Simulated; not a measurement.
# O3Ga2Au2, BLYP: a self-consistent calculation at fixed positions

Program: an electronic-structure code (development build), plane waves with its own PAW datasets. The cell is a crystal's, with a point defect. It was generated, and needn't be a real material.

## Input

Lengths are in Å, energies in eV and positions fractional. Keys for the starting density, mixing and convergence are left out.

```yaml
crystal:
  lattice:
    - [2.980341, -0.010631, 0.016222]
    - [-1.499377, 2.607391, -0.015996]
    - [0.066555, -0.037358, 12.438896]
  atoms:
    - { symbol: O, position: [0.3334, 0.666103, 0.078263] }
    - { symbol: O, position: [0.649503, 0.339218, 0.58007] }
    - { symbol: O, position: [0.323184, 0.659167, 0.421161] }
    - { symbol: Ga, position: [0.003461, 0.017853, 0.002366] }
    - { symbol: Ga, position: [0.006626, 0.0016, 0.499434] }
    - { symbol: Au, position: [0.328198, 0.660963, 0.245094] }
    - { symbol: Au, position: [0.668753, 0.368095, 0.747807] }
kpoints:
  mp_grid: { grid: [7, 7, 2], shift: [0.0, 0.0, 0.5] }
magnetization:
  spin_polarized: false
scf:
  occupations: { method: fermi_dirac }
  lower_state_search: "off"
hamiltonian:
  pseudopotentials: { kind: paw }
  xc: blyp
basis:
  ecutwfc: 420
```

## Result

- Free energy: -35644.0335 eV per cell, -5092.0048 eV per atom (its zero depends on the PAW datasets)
- Energy extrapolated to zero smearing: -35644.0110 eV per cell
- Valence electrons: 82
- k-points at the start of the run: 49
- Spin: not polarised

Electrons near each atom are the smooth valence density's integral over a sphere (radii in Å: O 0.95, Ga 1.40, Au 1.40). The spheres may overlap, only waves up to 11 Å⁻¹ are summed, and the values aren't ionic charges.

| Atom | Electrons |
|---|---|
| O 1 | 5.75 |
| O 2 | 5.76 |
| O 3 | 5.74 |
| Ga 4 | 12.38 |
| Ga 5 | 12.92 |
| Au 6 | 17.85 |
| Au 7 | 17.76 |

Long-wave Fourier components of the smooth valence density, as its integral over the cell times exp(-iG·r), in electrons:

| h k l | d, Å | Re | Im |
|---|---|---|---|
| 0 0 1 | 12.438 | -4.86 | -2.94 |
| 0 0 2 | 6.219 | -1.15 | -6.38 |
| 0 0 3 | 4.146 | -1.08 | -5.60 |
| 0 0 4 | 3.110 | 37.0 | -2.32 |
| 0 1 0 | 2.602 | -1.94 | 3.53 |
| 1 -1 0 | 2.594 | 2.90 | 2.82 |
| 1 0 0 | 2.578 | 0.81 | -4.40 |
| 0 1 -1 | 2.550 | -18.6 | 3.19 |
| 1 -1 1 | 2.546 | 24.2 | 7.51 |
| 0 1 1 | 2.544 | 22.3 | 1.90 |
| 1 -1 -1 | 2.533 | -21.6 | 1.78 |
| 1 0 1 | 2.528 | -20.2 | -2.58 |
| 1 0 -1 | 2.521 | 23.7 | -3.22 |
| 0 0 5 | 2.488 | 4.03 | -3.30 |

This state isn't known to be the ground state.
